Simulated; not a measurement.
# CaBa2ReO6, r2SCAN: a self-consistent calculation at fixed positions

Program: an electronic-structure code (development build), plane waves with its own PAW datasets. The cell is a known structure type with other elements put in, then strained and with its atoms displaced. It was generated, and needn't be a real material.

## Input

Lengths are in Å, energies in eV and positions fractional. Keys for the starting density, mixing and convergence are left out.

```yaml
crystal:
  lattice:
    - [-0.005123, 4.197708, 4.254207]
    - [4.207799, -0.00173, 4.250814]
    - [4.217766, 4.204282, -0.011696]
  atoms:
    - { symbol: Ca, position: [0.493263, 0.507481, 0.503957] }
    - { symbol: Ba, position: [0.244538, 0.248246, 0.24937] }
    - { symbol: Ba, position: [0.742608, 0.757004, 0.749943] }
    - { symbol: Re, position: [0.978988, 0.011938, 0.003028] }
    - { symbol: O, position: [0.762931, 0.217909, 0.229784] }
    - { symbol: O, position: [0.213413, 0.782744, 0.227272] }
    - { symbol: O, position: [0.220569, 0.782363, 0.769693] }
    - { symbol: O, position: [0.780563, 0.215106, 0.767003] }
    - { symbol: O, position: [0.220306, 0.231497, 0.770836] }
    - { symbol: O, position: [0.770735, 0.762682, 0.23096] }
kpoints:
  mp_grid: { grid: [4, 4, 4], shift: [0.5, 0.0, 0.5] }
magnetization:
  spin_polarized: false
scf:
  occupations: { method: fermi_dirac }
  lower_state_search: "off"
hamiltonian:
  pseudopotentials: { kind: paw }
  xc: r2scan
basis:
  ecutwfc: 500
```

## Result

- Free energy: -28054.7968 eV per cell, -2805.4797 eV per atom (its zero depends on the PAW datasets)
- Energy extrapolated to zero smearing: -28054.7253 eV per cell
- Valence electrons: 81
- k-points at the start of the run: 32
- Spin: not polarised

Electrons near each atom are the smooth valence density's integral over a sphere (radii in Å: Ca 1.40, Ba 1.40, Re 1.40, O 0.95). The spheres may overlap, only waves up to 11 Å⁻¹ are summed, and the values aren't ionic charges.

| Atom | Electrons |
|---|---|
| Ca 1 | 8.69 |
| Ba 2 | 7.33 |
| Ba 3 | 7.33 |
| Re 4 | 14.84 |
| O 5 | 5.80 |
| O 6 | 5.74 |
| O 7 | 5.74 |
| O 8 | 5.80 |
| O 9 | 5.72 |
| O 10 | 5.73 |

Long-wave Fourier components of the smooth valence density, as the integral over the cell of the density times exp(-iG·r), in electrons:

| h k l | d, Å | Re | Im |
|---|---|---|---|
| 0 0 1 | 4.889 | 7.83 | 0.01 |
| 1 0 0 | 4.879 | 9.03 | 1.21 |
| 0 1 0 | 4.874 | 9.62 | -0.36 |
| 1 1 1 | 4.872 | 8.30 | 0.88 |
| 1 1 0 | 4.258 | 17.5 | 0.64 |
| 0 1 1 | 4.215 | 17.7 | -0.95 |
| 1 0 1 | 4.202 | 17.8 | 1.27 |
| 1 0 -1 | 3.001 | 11.8 | 1.11 |
| 0 1 -1 | 2.994 | 12.0 | -0.84 |
| 1 2 1 | 2.990 | 12.1 | -1.17 |
| 2 1 1 | 2.988 | 11.9 | 1.67 |
| 1 1 2 | 2.978 | 12.0 | -0.66 |
| 1 -1 0 | 2.974 | 12.2 | 2.05 |
| 1 1 -1 | 2.567 | 0.30 | 0.28 |

This state isn't known to be the ground state.
